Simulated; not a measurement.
# RhOHF, r2SCAN: a self-consistent calculation at fixed positions

Program: an electronic-structure code (development build), plane waves with its own PAW datasets. The system is an isolated atom, molecule or cluster in a periodic box.

## Input

Lengths are in Å, energies in eV and positions fractional. Keys for the starting density, mixing and convergence are left out.

```yaml
crystal:
  lattice:
    - [15.681377, 0.0, 0.0]
    - [0.0, 15.681377, 0.0]
    - [0.0, 0.0, 15.681377]
  atoms:
    - { symbol: Rh, position: [0.5, 0.5, 0.5] }
    - { symbol: O, position: [0.5, 0.5, 0.633187458] }
    - { symbol: H, position: [0.5, 0.556117519, 0.65933312] }
    - { symbol: F, position: [0.5, 0.5, 0.373279636] }
kpoints:
  mp_grid: { grid: [1, 1, 1], shift: [0.0, 0.0, 0.0] }
magnetization:
  spin_polarized: false
scf:
  occupations: { method: fermi_dirac }
  lower_state_search: "off"
hamiltonian:
  pseudopotentials: { kind: paw }
  xc: r2scan
total_charge: 1
basis:
  ecutwfc: 500
```

## Result

- Free energy: -7794.9423 eV per cell, -1948.7356 eV per atom (its zero depends on the PAW datasets)
- Energy extrapolated to zero smearing: -7794.8353 eV per cell
- Valence electrons: 30
- k-points at the start of the run: 1
- Spin: not polarised

Electrons near each atom are the smooth valence density's integral over a sphere (radii in Å: Rh 1.40, O 0.95, H 0.66, F 0.96). The spheres may overlap, only waves up to 11 Å⁻¹ are summed, and the values aren't ionic charges.

| Atom | Electrons |
|---|---|
| Rh 1 | 15.55 |
| O 2 | 5.61 |
| H 3 | 1.02 |
| F 4 | 6.53 |

Long-wave Fourier components of the smooth valence density, as its integral over the cell times exp(-iG·r), in electrons:

| h k l | d, Å | Re | Im |
|---|---|---|---|
| 0 0 1 | 15.681 | -25.1 | 0.07 |
| 0 1 0 | 15.681 | -29.5 | 0.21 |
| 1 0 0 | 15.681 | -29.6 | 0.00 |
| 0 1 1 | 11.088 | 24.6 | -0.15 |
| 0 1 -1 | 11.088 | 24.9 | -0.10 |
| 1 0 1 | 11.088 | 24.8 | -0.05 |
| 1 0 -1 | 11.088 | 24.8 | 0.05 |
| 1 1 0 | 11.088 | 29.1 | -0.21 |
| 1 -1 0 | 11.088 | 29.1 | 0.21 |
| 1 1 1 | 9.054 | -24.2 | 0.14 |
| 1 1 -1 | 9.054 | -24.6 | 0.11 |
| 1 -1 1 | 9.054 | -24.6 | -0.11 |
| 1 -1 -1 | 9.054 | -24.2 | -0.14 |
| 0 0 2 | 7.841 | 14.0 | 0.36 |

This state isn't known to be the ground state.
